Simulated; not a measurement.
# IrCl6, r2SCAN: a self-consistent calculation at fixed positions

Program: an electronic-structure code (development build), plane waves with its own PAW datasets. The system is an isolated atom, molecule or cluster in a periodic box.

## Input

Lengths are in Å, energies in eV and positions fractional. Keys for the starting density, mixing and convergence are left out.

```yaml
crystal:
  lattice:
    - [13.827096, 0.0, 0.0]
    - [0.0, 13.827096, 0.0]
    - [0.0, 0.0, 13.827096]
  atoms:
    - { symbol: Ir, position: [0.5, 0.5, 0.5], spin: 1 }
    - { symbol: Cl, position: [0.681535166, 0.5, 0.5] }
    - { symbol: Cl, position: [0.5, 0.681535166, 0.5] }
    - { symbol: Cl, position: [0.318464834, 0.5, 0.5] }
    - { symbol: Cl, position: [0.5, 0.318464834, 0.5] }
    - { symbol: Cl, position: [0.5, 0.5, 0.681535166] }
    - { symbol: Cl, position: [0.5, 0.5, 0.318464834] }
kpoints:
  mp_grid: { grid: [1, 1, 1], shift: [0.0, 0.0, 0.0] }
magnetization:
  spin_polarized: true
scf:
  occupations: { method: fermi_dirac }
hamiltonian:
  pseudopotentials: { kind: paw }
  xc: r2scan
total_charge: 1
basis:
  ecutwfc: 500
```

## Result

- Free energy: -18441.8518 eV per cell, -2634.5503 eV per atom (its zero depends on the PAW datasets)
- Energy extrapolated to zero smearing: -18441.7243 eV per cell
- Valence electrons: 58
- k-points at the start of the run: 1
- Spin: collinear
- Total spin moment of the cell: about 4.0 μB

Electrons near each atom are the smooth valence density's integral over a sphere (radii in Å: Ir 1.40, Cl 1.28). The spheres may overlap, only waves up to 11 Å⁻¹ are summed, and the values aren't ionic charges. The spin moments are the program's own, from other spheres that don't overlap.

| Atom | Electrons | Spin moment, μB |
|---|---|---|
| Ir 1 | 15.30 | 1.28 |
| Cl 2 | 5.94 | 0.34 |
| Cl 3 | 5.94 | 0.34 |
| Cl 4 | 5.94 | 0.34 |
| Cl 5 | 5.94 | 0.34 |
| Cl 6 | 5.94 | 0.34 |
| Cl 7 | 5.94 | 0.34 |

Long-wave Fourier components of the smooth valence density, as its integral over the cell times exp(-iG·r), in electrons:

| h k l | d, Å | Re | Im |
|---|---|---|---|
| 0 0 1 | 13.827 | -48.4 | 0.00 |
| 0 1 0 | 13.827 | -48.4 | 0.00 |
| 1 0 0 | 13.827 | -48.4 | 0.00 |
| 0 1 1 | 9.777 | 39.5 | 0.00 |
| 0 1 -1 | 9.777 | 39.5 | 0.00 |
| 1 0 1 | 9.777 | 39.5 | 0.00 |
| 1 0 -1 | 9.777 | 39.5 | 0.00 |
| 1 1 0 | 9.777 | 39.5 | 0.00 |
| 1 -1 0 | 9.777 | 39.5 | 0.00 |
| 1 1 1 | 7.983 | -31.1 | 0.00 |
| 1 1 -1 | 7.983 | -31.1 | 0.00 |
| 1 -1 1 | 7.983 | -31.1 | 0.00 |
| 1 -1 -1 | 7.983 | -31.1 | 0.00 |
| 0 0 2 | 6.913 | 31.1 | 0.00 |

This state isn't known to be the ground state.
